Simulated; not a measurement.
# Ba3Sb2Br2O5, LDA: a self-consistent calculation at fixed positions

Program: an electronic-structure code (development build), plane waves with its own PAW datasets. The cell is a known structure type with other elements put in, at an estimated volume. It was generated, and needn't be a real material.

## Input

Lengths are in Å, energies in eV and positions fractional. Keys for the starting density, mixing and convergence are left out.

```yaml
crystal:
  lattice:
    - [0.0, 4.327501, 0.0]
    - [4.327501, 0.0, 0.0]
    - [2.163751, 2.163751, -13.149111]
  atoms:
    - { symbol: Ba, position: [0.5, 0.5, 0.0] }
    - { symbol: Ba, position: [0.3448, 0.3448, 0.3104] }
    - { symbol: Ba, position: [0.6552, 0.6552, 0.6896] }
    - { symbol: Sb, position: [0.0794, 0.0794, 0.8412] }
    - { symbol: Sb, position: [0.9206, 0.9206, 0.1588] }
    - { symbol: Br, position: [0.2048, 0.2048, 0.5904] }
    - { symbol: Br, position: [0.7952, 0.7952, 0.4096] }
    - { symbol: O, position: [0.5896, 0.0896, 0.8208] }
    - { symbol: O, position: [0.0896, 0.5896, 0.8208] }
    - { symbol: O, position: [0.4104, 0.9104, 0.1792] }
    - { symbol: O, position: [0.9104, 0.4104, 0.1792] }
    - { symbol: O, position: [0.0, 0.0, 0.0] }
kpoints:
  mp_grid: { grid: [4, 4, 2], shift: [0.0, 0.0, 0.5] }
magnetization:
  spin_polarized: false
scf:
  occupations: { method: gaussian, width: 0.0198 }
  lower_state_search: "off"
hamiltonian:
  pseudopotentials: { kind: paw }
  xc: lda
basis:
  ecutwfc: 420
```

## Result

- Free energy: -38185.9148 eV per cell, -3182.1596 eV per atom (its zero depends on the PAW datasets)
- Energy extrapolated to zero smearing: -38185.9136 eV per cell
- Valence electrons: 104
- k-points at the start of the run: 10
- Spin: not polarised

Electrons near each atom are the smooth valence density's integral over a sphere (radii in Å: Ba 1.40, Sb 1.40, Br 1.40, O 0.95). The spheres may overlap, only waves up to 11 Å⁻¹ are summed, and the values aren't ionic charges.

| Atom | Electrons |
|---|---|
| Ba 1 | 7.30 |
| Ba 2 | 7.37 |
| Ba 3 | 7.37 |
| Sb 4 | 13.28 |
| Sb 5 | 13.28 |
| Br 6 | 6.09 |
| Br 7 | 6.09 |
| O 8 | 5.62 |
| O 9 | 5.62 |
| O 10 | 5.62 |
| O 11 | 5.62 |
| O 12 | 5.64 |

Long-wave Fourier components of the smooth valence density, as its integral over the cell times exp(-iG·r), in electrons:

| h k l | d, Å | Re | Im |
|---|---|---|---|
| 0 0 1 | 13.149 | 22.9 | 0.00 |
| 0 0 2 | 6.575 | -18.1 | 0.00 |
| 0 0 3 | 4.383 | -20.4 | 0.00 |
| 0 1 1 | 4.270 | 15.5 | 0.00 |
| 1 0 1 | 4.270 | 15.5 | 0.00 |
| 0 1 0 | 4.270 | 15.5 | 0.00 |
| 1 0 0 | 4.270 | 15.5 | 0.00 |
| 1 0 -1 | 3.880 | 5.16 | 0.00 |
| 0 1 2 | 3.880 | 5.16 | 0.00 |
| 0 1 -1 | 3.880 | 5.16 | 0.00 |
| 1 0 2 | 3.880 | 5.16 | 0.00 |
| 0 1 -2 | 3.342 | -9.01 | 0.00 |
| 1 0 -2 | 3.342 | -9.01 | 0.00 |
| 0 1 3 | 3.342 | -9.01 | 0.00 |

This state isn't known to be the ground state.
